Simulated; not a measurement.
# Te3, a composed functional: a self-consistent calculation at fixed positions

Program: an electronic-structure code (development build), plane waves with its own PAW datasets. The cell matches entry 1533530 of the Crystallography Open Database, at 0.990 times its volume per atom.

## Input

Lengths are in Å, energies in eV and positions fractional. Keys for the starting density, mixing and convergence are left out.

```yaml
crystal:
  lattice:
    - [4.21946122, 2.36300192, 0.0]
    - [4.21946122, -2.36300192, 0.0]
    - [-0.12999899, 0.0, -3.94366804]
  atoms:
    - { symbol: Te, position: [0.324, 0.324, 0.325] }
    - { symbol: Te, position: [0.676, 0.676, 0.675] }
    - { symbol: Te, position: [0.0, 0.0, 0.0] }
kpoints:
  mp_grid: { grid: [5, 5, 5], shift: [0.5, 0.5, 0.5] }
magnetization:
  spin_polarized: false
scf:
  occupations: { method: gaussian, width: 0.2085 }
  lower_state_search: "off"
hamiltonian:
  pseudopotentials: { kind: paw }
  xc: { exchange: rpbe, correlation: lda }
basis:
  ecutwfc: 420
```

## Result

- Free energy: -21142.4720 eV per cell, -7047.4907 eV per atom (its zero depends on the PAW datasets)
- Energy extrapolated to zero smearing: -21142.4534 eV per cell
- Valence electrons: 48
- k-points at the start of the run: 39
- Spin: not polarised

Electrons near each atom are the smooth valence density's integral over a sphere (radii in Å: Te 1.40). The spheres may overlap, only waves up to 11 Å⁻¹ are summed, and the values aren't ionic charges.

| Atom | Electrons |
|---|---|
| Te 1 | 14.11 |
| Te 2 | 14.11 |
| Te 3 | 14.11 |

Long-wave Fourier components of the smooth valence density, as its integral over the cell times exp(-iG·r), in electrons:

| h k l | d, Å | Re | Im |
|---|---|---|---|
| 1 1 0 | 4.217 | -2.31 | 0.00 |
| 0 1 0 | 4.123 | 1.20 | 0.00 |
| 1 0 0 | 4.123 | 1.20 | 0.00 |
| 0 0 1 | 3.944 | 1.05 | 0.00 |
| 1 1 -1 | 2.929 | 1.03 | 0.00 |
| 0 1 -1 | 2.873 | 27.1 | 0.00 |
| 1 0 -1 | 2.873 | 27.1 | 0.00 |
| 1 1 1 | 2.834 | 26.5 | 0.00 |
| 0 1 1 | 2.827 | -1.65 | 0.00 |
| 1 0 1 | 2.827 | -1.65 | 0.00 |
| 1 2 0 | 2.416 | 22.5 | 0.00 |
| 2 1 0 | 2.416 | 22.5 | 0.00 |
| 1 -1 0 | 2.363 | 22.2 | 0.00 |
| 2 2 0 | 2.109 | 2.79 | 0.00 |

This state isn't known to be the ground state.
